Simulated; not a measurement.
# Na4Ba2Se6, LDA with spin-orbit coupling: a self-consistent calculation at fixed positions

Program: an electronic-structure code (development build), plane waves with its own PAW datasets. The cell is a known structure type with other elements put in, at an estimated volume. It was generated, and needn't be a real material.

## Input

Lengths are in Å, energies in eV and positions fractional. Keys for the starting density, mixing and convergence are left out.

```yaml
crystal:
  lattice:
    - [7.210367, 0.0, 0.0]
    - [3.605183, -6.252455, 0.0]
    - [2.436302, 0.0, -7.152507]
  atoms:
    - { symbol: Na, position: [0.0, 0.0, 0.0] }
    - { symbol: Na, position: [0.1571, 0.6858, 0.5] }
    - { symbol: Na, position: [0.8429, 0.3142, 0.5] }
    - { symbol: Ba, position: [0.66845, 0.6631, 0.0] }
    - { symbol: Ba, position: [0.33155, 0.3369, 0.0] }
    - { symbol: Na, position: [0.5, 0.0, 0.5] }
    - { symbol: Se, position: [0.92427, 0.6392, 0.22441] }
    - { symbol: Se, position: [0.43653, 0.6392, 0.77559] }
    - { symbol: Se, position: [0.07573, 0.3608, 0.77559] }
    - { symbol: Se, position: [0.56347, 0.3608, 0.22441] }
    - { symbol: Se, position: [0.28513, 0.0, 0.22275] }
    - { symbol: Se, position: [0.71487, 0.0, 0.77725] }
kpoints:
  mp_grid: { grid: [3, 3, 3], shift: [0.0, 0.0, 0.0] }
magnetization:
  noncollinear: true
  spin_orbit: true
scf:
  occupations: { method: fermi_dirac }
hamiltonian:
  pseudopotentials: { kind: paw_fr }
  xc: lda
basis:
  ecutwfc: 420
```

## Result

- Free energy: -49744.1040 eV per cell, -4145.3420 eV per atom (its zero depends on the PAW datasets)
- Energy extrapolated to zero smearing: -49743.8879 eV per cell
- Valence electrons: 152
- k-points at the start of the run: 10
- Spin: spinor wavefunctions, with every site's spin moment under 0.01 μB

Electrons near each atom are the smooth valence density's integral over a sphere (radii in Å: Na 1.40, Ba 1.40, Se 1.40). The spheres may overlap, only waves up to 11 Å⁻¹ are summed, and the values aren't ionic charges.

| Atom | Electrons |
|---|---|
| Na 1 | 8.26 |
| Na 2 | 8.24 |
| Na 3 | 8.24 |
| Ba 4 | 7.62 |
| Ba 5 | 7.62 |
| Na 6 | 8.24 |
| Se 7 | 14.97 |
| Se 8 | 14.97 |
| Se 9 | 14.97 |
| Se 10 | 14.97 |
| Se 11 | 14.99 |
| Se 12 | 14.99 |

Long-wave Fourier components of the smooth valence density, as its integral over the cell times exp(-iG·r), in electrons:

| h k l | d, Å | Re | Im |
|---|---|---|---|
| 0 0 1 | 7.152 | 14.1 | 0.00 |
| 0 1 0 | 6.253 | -6.18 | 0.00 |
| 1 0 0 | 5.991 | -5.59 | 0.00 |
| 1 1 0 | 5.991 | -5.59 | 0.00 |
| 1 0 1 | 5.407 | -4.40 | 0.00 |
| 1 1 1 | 5.407 | -4.40 | 0.00 |
| 0 1 1 | 4.707 | -1.32 | 0.00 |
| 0 1 -1 | 4.707 | -1.32 | 0.00 |
| 1 0 -1 | 4.062 | 3.57 | 0.00 |
| 1 1 -1 | 4.062 | 3.57 | 0.00 |
| 0 0 2 | 3.576 | -31.1 | 0.00 |
| 2 1 1 | 3.558 | -10.0 | 0.00 |
| 1 -1 0 | 3.557 | -8.34 | 0.00 |
| 1 2 0 | 3.557 | -8.34 | 0.00 |

This state isn't known to be the ground state.
